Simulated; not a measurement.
# Au2NiNd, r2SCAN: a self-consistent calculation at fixed positions

Program: an electronic-structure code (development build), plane waves with its own PAW datasets. The cell is a known structure type with other elements put in, then strained and with its atoms displaced. It was generated, and needn't be a real material.

## Input

Lengths are in Å, energies in eV and positions fractional. Keys for the starting density, mixing and convergence are left out.

```yaml
crystal:
  lattice:
    - [0.013229, 3.248434, 3.329623]
    - [3.297815, 0.11794, 3.224912]
    - [3.410533, 3.256441, 0.005222]
  atoms:
    - { symbol: Au, position: [0.298101, 0.250351, 0.208298] }
    - { symbol: Au, position: [0.683126, 0.739013, 0.768369] }
    - { symbol: Ni, position: [0.951456, 0.024933, 0.026062] }
    - { symbol: Nd, position: [0.462243, 0.453548, 0.525073] }
kpoints:
  mp_grid: { grid: [5, 5, 5], shift: [0.5, 0.0, 0.5] }
magnetization:
  spin_polarized: false
scf:
  occupations: { method: fermi_dirac, width: 0.0336 }
  lower_state_search: standard
hamiltonian:
  pseudopotentials: { kind: paw }
  xc: r2scan
basis:
  ecutwfc: 500
```

## Result

- Free energy: -39514.8678 eV per cell, -9878.7170 eV per atom (its zero depends on the PAW datasets)
- Energy extrapolated to zero smearing: -39514.8411 eV per cell
- Valence electrons: 70
- k-points at the start of the run: 63
- Spin: not polarised

Electrons near each atom are the smooth valence density's integral over a sphere (radii in Å: Au 1.40, Ni 1.38, Nd 1.40). The spheres may overlap, only waves up to 11 Å⁻¹ are summed, and the values aren't ionic charges.

| Atom | Electrons |
|---|---|
| Au 1 | 18.14 |
| Au 2 | 18.14 |
| Ni 3 | 17.56 |
| Nd 4 | 11.87 |

Long-wave Fourier components of the smooth valence density, as its integral over the cell times exp(-iG·r), in electrons:

| h k l | d, Å | Re | Im |
|---|---|---|---|
| 1 1 1 | 3.830 | 12.9 | -2.38 |
| 0 0 1 | 3.816 | 11.7 | -0.74 |
| 1 0 0 | 3.807 | -3.70 | 1.96 |
| 0 1 0 | 3.647 | 5.92 | -4.70 |
| 0 1 1 | 3.345 | -4.22 | -6.22 |
| 1 1 0 | 3.272 | -2.84 | 3.64 |
| 1 0 1 | 3.190 | -3.20 | -0.67 |
| 1 0 -1 | 2.376 | 30.4 | 6.92 |
| 1 1 2 | 2.355 | 33.5 | 3.10 |
| 2 1 1 | 2.325 | 29.4 | 9.18 |
| 1 2 1 | 2.303 | 31.5 | 3.95 |
| 1 -1 0 | 2.264 | 30.6 | 5.36 |
| 0 1 -1 | 2.245 | 31.6 | 1.17 |
| 0 1 2 | 2.037 | 1.42 | -5.77 |

This state isn't known to be the ground state.
